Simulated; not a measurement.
# PbVO3, PBE +U: a self-consistent calculation at fixed positions

Program: an electronic-structure code (development build), plane waves with its own PAW datasets. The cell is strained, with displaced atoms. It was generated, and needn't be a real material.

## Input

Lengths are in Å, energies in eV and positions fractional. Keys for the starting density, mixing and convergence are left out.

```yaml
crystal:
  lattice:
    - [3.805109, 0.006904, 0.017317]
    - [0.006904, 3.842474, -0.003605]
    - [0.021291, -0.004433, 4.715645]
  atoms:
    - { symbol: Pb, position: [0.033953, 0.962024, 0.003068] }
    - { symbol: V, position: [0.474629, 0.485375, 0.579042], spin: 2.0 }
    - { symbol: O, position: [0.487382, 0.547437, 0.227728] }
    - { symbol: O, position: [0.536798, 0.958802, 0.658664] }
    - { symbol: O, position: [0.010101, 0.459561, 0.758125] }
kpoints:
  mp_grid: { grid: [5, 5, 4], shift: [0.0, 0.0, 0.0] }
magnetization:
  spin_polarized: true
scf:
  occupations: { method: tetrahedron }
hamiltonian:
  pseudopotentials: { kind: paw }
  xc: pbe
  hubbard:
    projectors: all-electron-ortho-atomic
    sites: [{ species: V, l: d, u_eff: 1.57 }]
    double_counting: amf
basis:
  ecutwfc: 420
```

## Result

- Free energy: -16522.6676 eV per cell, -3304.5335 eV per atom (its zero depends on the PAW datasets)
- Valence electrons: 45
- k-points at the start of the run: 51
- Spin: collinear
- Total spin moment of the cell: about 1.0 μB

Electrons near each atom are the smooth valence density's integral over a sphere (radii in Å: Pb 1.40, V 1.40, O 0.95). The spheres may overlap, only waves up to 11 Å⁻¹ are summed, and the values aren't ionic charges. The spin moments are the program's own, from other spheres that don't overlap.

| Atom | Electrons | Spin moment, μB |
|---|---|---|
| Pb 1 | 11.99 | 0.00 |
| V 2 | 13.36 | 0.65 |
| O 3 | 5.68 | -0.03 |
| O 4 | 5.69 | 0.04 |
| O 5 | 5.71 | 0.01 |

Eigenvalues of the Hubbard occupation matrices (spin up; spin down):

- V 2 3d: 0.25 0.28 0.28 0.34 0.97; 0.12 0.23 0.24 0.27 0.33

Long-wave Fourier components of the smooth valence density, as the integral over the cell of the density times exp(-iG·r), in electrons:

| h k l | d, Å | Re | Im |
|---|---|---|---|
| 0 0 1 | 4.715 | -0.69 | 9.29 |
| 0 1 0 | 3.842 | -5.28 | 2.83 |
| 1 0 0 | 3.805 | -5.25 | -3.00 |
| 0 1 -1 | 2.982 | 9.39 | 2.42 |
| 0 1 1 | 2.976 | 13.0 | 1.37 |
| 1 0 1 | 2.974 | 16.0 | 0.15 |
| 1 0 -1 | 2.948 | 16.6 | -2.21 |
| 1 1 0 | 2.709 | 9.81 | 0.24 |
| 1 -1 0 | 2.699 | 9.77 | 2.46 |
| 0 0 2 | 2.358 | 0.56 | -10.0 |
| 1 1 1 | 2.354 | 1.31 | -8.77 |
| 1 -1 1 | 2.350 | -0.48 | -10.1 |
| 1 1 -1 | 2.344 | 2.86 | 5.87 |
| 1 -1 -1 | 2.334 | 2.68 | 3.00 |

This state isn't known to be the ground state.
